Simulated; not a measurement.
# NiO2H2, ωPBEh: a self-consistent calculation at fixed positions

Program: an electronic-structure code (development build), plane waves with its own PAW datasets. The cell is a known structure type with other elements put in, at an estimated volume. It was generated, and needn't be a real material.

## Input

Lengths are in Å, energies in eV and positions fractional. Keys for the starting density, mixing and convergence are left out.

```yaml
crystal:
  lattice:
    - [3.15261442, 0.0, 0.0]
    - [-1.57630721, 2.73024747, 0.0]
    - [0.0, 0.0, 4.60424242]
  atoms:
    - { symbol: Ni, position: [0.0, 0.0, 0.0] }
    - { symbol: O, position: [0.3333, 0.6667, 0.2246] }
    - { symbol: O, position: [0.6667, 0.3333, 0.7754] }
    - { symbol: H, position: [0.3333, 0.6667, 0.429] }
    - { symbol: H, position: [0.6667, 0.3333, 0.571] }
kpoints:
  mp_grid: { grid: [4, 4, 3], shift: [0, 0, 0] }
magnetization:
  spin_polarized: false
scf:
  occupations: { method: gaussian, width: 0.1379 }
hamiltonian:
  pseudopotentials: { kind: paw }
  xc: wpbeh
basis:
  ecutwfc: 420
```

## Result

The hybrid ran on the mesh above. Its free energy and density were then corrected to a 7×7×4 mesh, by adding the change that a PBE run showed between the two meshes.

- Free energy: -7003.4844 eV per cell, -1400.6969 eV per atom (its zero depends on the PAW datasets)
- Valence electrons: 32
- k-points at the start of the run: 17
- Spin: not polarised

Electrons near each atom are the smooth valence density's integral over a sphere (radii in Å: Ni 1.38, O 0.95, H 0.66). The spheres may overlap, only waves up to 11 Å⁻¹ are summed, and the values aren't ionic charges.

| Atom | Electrons |
|---|---|
| Ni 1 | 17.57 |
| O 2 | 5.90 |
| O 3 | 5.90 |
| H 4 | 1.13 |
| H 5 | 1.13 |

Long-wave Fourier components of the smooth valence density, as its integral over the cell times exp(-iG·r), in electrons:

| h k l | d, Å | Re | Im |
|---|---|---|---|
| 0 0 1 | 4.604 | 16.1 | 0.00 |
| 1 0 0 | 2.730 | 8.20 | 0.00 |
| 0 1 0 | 2.730 | 8.20 | 0.00 |
| 1 -1 0 | 2.730 | 8.25 | 0.00 |
| 1 0 1 | 2.348 | 5.00 | 0.00 |
| 1 0 -1 | 2.348 | 18.1 | 0.00 |
| 0 1 1 | 2.348 | 18.1 | 0.00 |
| 0 1 -1 | 2.348 | 5.00 | 0.00 |
| 1 -1 1 | 2.348 | 18.4 | 0.00 |
| 1 -1 -1 | 2.348 | 4.91 | 0.00 |
| 0 0 2 | 2.302 | 5.11 | 0.00 |
| 1 0 2 | 1.760 | 10.8 | 0.00 |
| 1 0 -2 | 1.760 | 12.4 | 0.00 |
| 0 1 2 | 1.760 | 12.4 | 0.00 |

This state isn't known to be the ground state.
